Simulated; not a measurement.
# Ni4Si2O8, PBE: a self-consistent calculation at fixed positions

Program: an electronic-structure code (development build), plane waves with its own PAW datasets. The cell matches entry 9005831 of the Crystallography Open Database, at 1.012 times its volume per atom.

## Input

Lengths are in Å, energies in eV and positions fractional. Keys for the starting density, mixing and convergence are left out.

```yaml
crystal:
  lattice:
    - [0.0, 4.05964484, 4.05964484]
    - [4.05964484, 0.0, 4.05964484]
    - [4.05964484, 4.05964484, 0.0]
  atoms:
    - { symbol: Ni, position: [0.625, 0.625, 0.625], spin: 2.0 }
    - { symbol: Ni, position: [0.125, 0.625, 0.625], spin: 2.0 }
    - { symbol: Ni, position: [0.625, 0.625, 0.125], spin: 2.0 }
    - { symbol: Ni, position: [0.625, 0.125, 0.625], spin: 2.0 }
    - { symbol: Si, position: [0.0, 0.0, 0.0] }
    - { symbol: Si, position: [0.25, 0.25, 0.25] }
    - { symbol: O, position: [0.3675, 0.3675, 0.3675] }
    - { symbol: O, position: [0.3525, 0.8825, 0.8825] }
    - { symbol: O, position: [0.3675, 0.3675, 0.8975] }
    - { symbol: O, position: [0.8825, 0.3525, 0.8825] }
    - { symbol: O, position: [0.8975, 0.3675, 0.3675] }
    - { symbol: O, position: [0.8825, 0.8825, 0.8825] }
    - { symbol: O, position: [0.3675, 0.8975, 0.3675] }
    - { symbol: O, position: [0.8825, 0.8825, 0.3525] }
kpoints:
  mp_grid: { grid: [4, 4, 4], shift: [0.0, 0.0, 0.0] }
magnetization:
  spin_polarized: true
scf:
  occupations: { method: fermi_dirac }
hamiltonian:
  pseudopotentials: { kind: paw }
  xc: pbe
basis:
  ecutwfc: 420
```

## Result

- Free energy: -29171.1229 eV per cell, -2083.6516 eV per atom (its zero depends on the PAW datasets)
- Energy extrapolated to zero smearing: -29171.1203 eV per cell
- Valence electrons: 128
- k-points at the start of the run: 8
- Spin: collinear
- Total spin moment of the cell: about 8.0 μB

Electrons near each atom are the smooth valence density's integral over a sphere (radii in Å: Ni 1.38, Si 1.40, O 0.95). The spheres may overlap, only waves up to 11 Å⁻¹ are summed, and the values aren't ionic charges. The spin moments are the program's own, from other spheres that don't overlap.

| Atom | Electrons | Spin moment, μB |
|---|---|---|
| Ni 1 | 17.51 | 1.57 |
| Ni 2 | 17.51 | 1.57 |
| Ni 3 | 17.51 | 1.57 |
| Ni 4 | 17.51 | 1.57 |
| Si 5 | 6.76 | 0.01 |
| Si 6 | 6.76 | 0.01 |
| O 7 | 5.84 | 0.16 |
| O 8 | 5.84 | 0.16 |
| O 9 | 5.84 | 0.16 |
| O 10 | 5.84 | 0.16 |
| O 11 | 5.84 | 0.16 |
| O 12 | 5.84 | 0.16 |
| O 13 | 5.84 | 0.16 |
| O 14 | 5.84 | 0.16 |

Long-wave Fourier components of the smooth valence density, as its integral over the cell times exp(-iG·r), in electrons:

| h k l | d, Å | Re | Im |
|---|---|---|---|
| 0 0 1 | 4.688 | -17.9 | 17.9 |
| 0 1 0 | 4.688 | -17.9 | 17.9 |
| 1 0 0 | 4.688 | -17.9 | 17.9 |
| 1 1 1 | 4.688 | -17.9 | -17.9 |
| 0 1 -1 | 2.871 | 1.85 | 0.00 |
| 1 0 -1 | 2.871 | 1.85 | 0.00 |
| 1 1 2 | 2.871 | 1.85 | 0.00 |
| 1 2 1 | 2.871 | 1.85 | 0.00 |
| 1 -1 0 | 2.871 | 1.85 | 0.00 |
| 2 1 1 | 2.871 | 1.85 | 0.00 |
| 0 1 2 | 2.448 | 18.1 | 18.1 |
| 0 2 1 | 2.448 | 18.1 | 18.1 |
| 1 0 2 | 2.448 | 18.1 | 18.1 |
| 1 1 -1 | 2.448 | 18.1 | -18.1 |

This state isn't known to be the ground state.
